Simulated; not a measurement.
# S4Tl2Co4, r2SCAN: a self-consistent calculation at fixed positions

Program: an electronic-structure code (development build), plane waves with its own PAW datasets. The cell matches entry 1524706 of the Crystallography Open Database, at 1.002 times its volume per atom.

## Input

Lengths are in Å, energies in eV and positions fractional. Keys for the starting density, mixing and convergence are left out.

```yaml
crystal:
  lattice:
    - [0.0, 3.74310087, 0.0]
    - [1.87155043, -1.87155043, 6.48163791]
    - [-3.74310087, 0.0, 12.96327582]
  atoms:
    - { symbol: S, position: [0.1737, 0.3474, 0.1737] }
    - { symbol: S, position: [0.6737, 0.3474, 0.6737] }
    - { symbol: S, position: [0.3263, 0.6526, 0.3263] }
    - { symbol: S, position: [0.8263, 0.6526, 0.8263] }
    - { symbol: Tl, position: [0.0, 0.0, 0.0] }
    - { symbol: Tl, position: [0.5, 0.0, 0.5] }
    - { symbol: Co, position: [0.125, 0.25, 0.625] }
    - { symbol: Co, position: [0.625, 0.25, 0.125] }
    - { symbol: Co, position: [0.375, 0.75, 0.875] }
    - { symbol: Co, position: [0.875, 0.75, 0.375] }
kpoints:
  mp_grid: { grid: [5, 5, 3], shift: [0.0, 0.5, 0.5] }
magnetization:
  spin_polarized: true
scf:
  occupations: { method: gaussian, width: 0.0234 }
hamiltonian:
  pseudopotentials: { kind: paw }
  xc: r2scan
basis:
  ecutwfc: 500
```

## Result

- Free energy: -47070.1496 eV per cell, -4707.0150 eV per atom (its zero depends on the PAW datasets)
- Energy extrapolated to zero smearing: -47070.1484 eV per cell
- Valence electrons: 118
- k-points at the start of the run: 24
- Spin: collinear
- Total spin moment of the cell: about 8.5 μB

Electrons near each atom are the smooth valence density's integral over a sphere (radii in Å: S 1.32, Tl 1.40, Co 1.39). The spheres may overlap, only waves up to 11 Å⁻¹ are summed, and the values aren't ionic charges. The spin moments are the program's own, from other spheres that don't overlap.

| Atom | Electrons | Spin moment, μB |
|---|---|---|
| S 1 | 5.60 | 0.13 |
| S 2 | 5.60 | 0.13 |
| S 3 | 5.60 | 0.13 |
| S 4 | 5.60 | 0.13 |
| Tl 5 | 11.24 | 0.02 |
| Tl 6 | 11.24 | 0.02 |
| Co 7 | 17.01 | 1.91 |
| Co 8 | 17.01 | 1.91 |
| Co 9 | 17.01 | 1.91 |
| Co 10 | 17.01 | 1.91 |

Long-wave Fourier components of the smooth valence density, as its integral over the cell times exp(-iG·r), in electrons:

| h k l | d, Å | Re | Im |
|---|---|---|---|
| 0 1 2 | 6.482 | -47.7 | 0.00 |
| 1 0 1 | 3.596 | 8.47 | 0.00 |
| 1 -1 -1 | 3.596 | 8.47 | 0.00 |
| 0 0 2 | 3.596 | 8.48 | 0.00 |
| 0 1 0 | 3.596 | 8.48 | 0.00 |
| 0 2 4 | 3.241 | 58.0 | 0.00 |
| 1 1 3 | 2.829 | 22.0 | 0.00 |
| 1 -2 -3 | 2.829 | 22.0 | 0.00 |
| 0 1 4 | 2.829 | 22.0 | 0.00 |
| 0 2 2 | 2.829 | 22.0 | 0.00 |
| 1 -1 1 | 2.647 | -26.6 | 0.00 |
| 1 0 -1 | 2.647 | -26.6 | 0.00 |
| 1 0 3 | 2.450 | 53.3 | 0.00 |
| 1 -1 -3 | 2.450 | 53.3 | 0.00 |

This state isn't known to be the ground state.
